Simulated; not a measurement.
# HoNbSe2, a composed functional: a self-consistent calculation at fixed positions

Program: an electronic-structure code (development build), plane waves with its own PAW datasets. The cell is a known structure type with other elements put in, at an estimated volume. It was generated, and needn't be a real material.

## Input

Lengths are in Å, energies in eV and positions fractional. Keys for the starting density, mixing and convergence are left out.

```yaml
crystal:
  lattice:
    - [1.90011, 3.29108, 0.0]
    - [-1.90011, 3.29108, 0.0]
    - [0.0, -2.194053, 6.922391]
  atoms:
    - { symbol: Ho, position: [0.5, 0.5, 0.5] }
    - { symbol: Nb, position: [0.0, 0.0, 0.0] }
    - { symbol: Se, position: [0.2656, 0.2656, 0.7968] }
    - { symbol: Se, position: [0.7344, 0.7344, 0.2032] }
kpoints:
  mp_grid: { grid: [6, 6, 3], shift: [0.0, 0.0, 0.5] }
magnetization:
  spin_polarized: false
scf:
  occupations: { method: fermi_dirac, width: 0.011 }
  lower_state_search: "off"
hamiltonian:
  pseudopotentials: { kind: paw }
  xc: { exchange: { pbe: 0.19, slater: 0.81 }, correlation: lda }
basis:
  ecutwfc: 420
```

## Result

- Free energy: -26443.5954 eV per cell, -6610.8988 eV per atom (its zero depends on the PAW datasets)
- Energy extrapolated to zero smearing: -26443.5823 eV per cell
- Valence electrons: 66
- k-points at the start of the run: 34
- Spin: not polarised

Electrons near each atom are the smooth valence density's integral over a sphere (radii in Å: Ho 1.40, Nb 1.40, Se 1.40). The spheres may overlap, only waves up to 11 Å⁻¹ are summed, and the values aren't ionic charges.

| Atom | Electrons |
|---|---|
| Ho 1 | 19.03 |
| Nb 2 | 11.45 |
| Se 3 | 15.34 |
| Se 4 | 15.34 |

Long-wave Fourier components of the smooth valence density, as its integral over the cell times exp(-iG·r), in electrons:

| h k l | d, Å | Re | Im |
|---|---|---|---|
| 0 0 1 | 6.922 | 0.87 | 0.00 |
| 0 0 2 | 3.461 | 2.93 | 0.00 |
| 1 1 -1 | 3.251 | -9.17 | 0.00 |
| 0 1 0 | 3.251 | -9.17 | 0.00 |
| 1 0 0 | 3.251 | -9.17 | 0.00 |
| 1 1 0 | 3.137 | -0.86 | 0.00 |
| 0 1 -1 | 3.137 | -0.86 | 0.00 |
| 1 0 -1 | 3.137 | -0.86 | 0.00 |
| 1 1 -2 | 2.780 | 38.3 | 0.00 |
| 0 1 1 | 2.780 | 38.3 | 0.00 |
| 1 0 1 | 2.780 | 38.3 | 0.00 |
| 0 1 -2 | 2.579 | -15.8 | 0.00 |
| 1 1 1 | 2.579 | -15.8 | 0.00 |
| 1 0 -2 | 2.579 | -15.8 | 0.00 |

This state isn't known to be the ground state.
